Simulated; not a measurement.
# Ba2Br2F2, a composed functional: a self-consistent calculation at fixed positions

Program: an electronic-structure code (development build), plane waves with its own PAW datasets. The cell is disordered. It was generated, and needn't be a real material.

## Input

Lengths are in Å, energies in eV and positions fractional. Keys for the starting density, mixing and convergence are left out.

```yaml
crystal:
  lattice:
    - [4.759361, -0.232897, 1.199435]
    - [-0.385265, 5.302788, -1.182572]
    - [-3.609309, 0.617517, 5.848177]
  atoms:
    - { symbol: Ba, position: [0.590722, 0.581792, 0.630146] }
    - { symbol: Ba, position: [0.304997, 0.073102, 0.928454] }
    - { symbol: Br, position: [0.930093, 0.453452, 0.227809] }
    - { symbol: Br, position: [0.722594, 0.080719, 0.410902] }
    - { symbol: F, position: [0.175653, 0.559513, 0.002333] }
    - { symbol: F, position: [0.63728, 0.742141, 0.17157] }
kpoints:
  mp_grid: { grid: [4, 4, 3], shift: [0.5, 0.5, 0.5] }
magnetization:
  spin_polarized: false
scf:
  occupations: { method: fermi_dirac, width: 0.077 }
  lower_state_search: "off"
hamiltonian:
  pseudopotentials: { kind: paw }
  xc: { exchange: rpbe, correlation: pbe }
basis:
  ecutwfc: 420
```

## Result

- Free energy: -19120.6872 eV per cell, -3186.7812 eV per atom (its zero depends on the PAW datasets)
- Energy extrapolated to zero smearing: -19120.6751 eV per cell
- Valence electrons: 48
- k-points at the start of the run: 24
- Spin: not polarised

Electrons near each atom are the smooth valence density's integral over a sphere (radii in Å: Ba 1.40, Br 1.40, F 0.96). The spheres may overlap, only waves up to 11 Å⁻¹ are summed, and the values aren't ionic charges.

| Atom | Electrons |
|---|---|
| Ba 1 | 7.33 |
| Ba 2 | 7.31 |
| Br 3 | 6.15 |
| Br 4 | 6.12 |
| F 5 | 6.66 |
| F 6 | 6.69 |

Long-wave Fourier components of the smooth valence density, as its integral over the cell times exp(-iG·r), in electrons:

| h k l | d, Å | Re | Im |
|---|---|---|---|
| 0 0 1 | 6.527 | 7.38 | -6.46 |
| 0 1 0 | 5.332 | -6.83 | 5.13 |
| 1 0 0 | 4.591 | -4.67 | 3.71 |
| 1 0 -1 | 4.489 | -4.94 | -9.61 |
| 0 1 -1 | 4.391 | -4.57 | 1.75 |
| 0 1 1 | 3.909 | -0.25 | 4.33 |
| 1 -1 0 | 3.873 | -1.04 | 5.44 |
| 1 -1 -1 | 3.637 | -9.83 | -5.21 |
| 1 0 1 | 3.293 | 9.72 | -13.2 |
| 0 0 2 | 3.264 | 3.21 | -3.78 |
| 1 1 -1 | 3.262 | -7.30 | -4.88 |
| 1 1 0 | 3.185 | -6.97 | -3.42 |
| 1 0 -2 | 3.183 | -5.24 | -13.7 |
| 1 -1 1 | 3.091 | 2.61 | 3.10 |

This state isn't known to be the ground state.
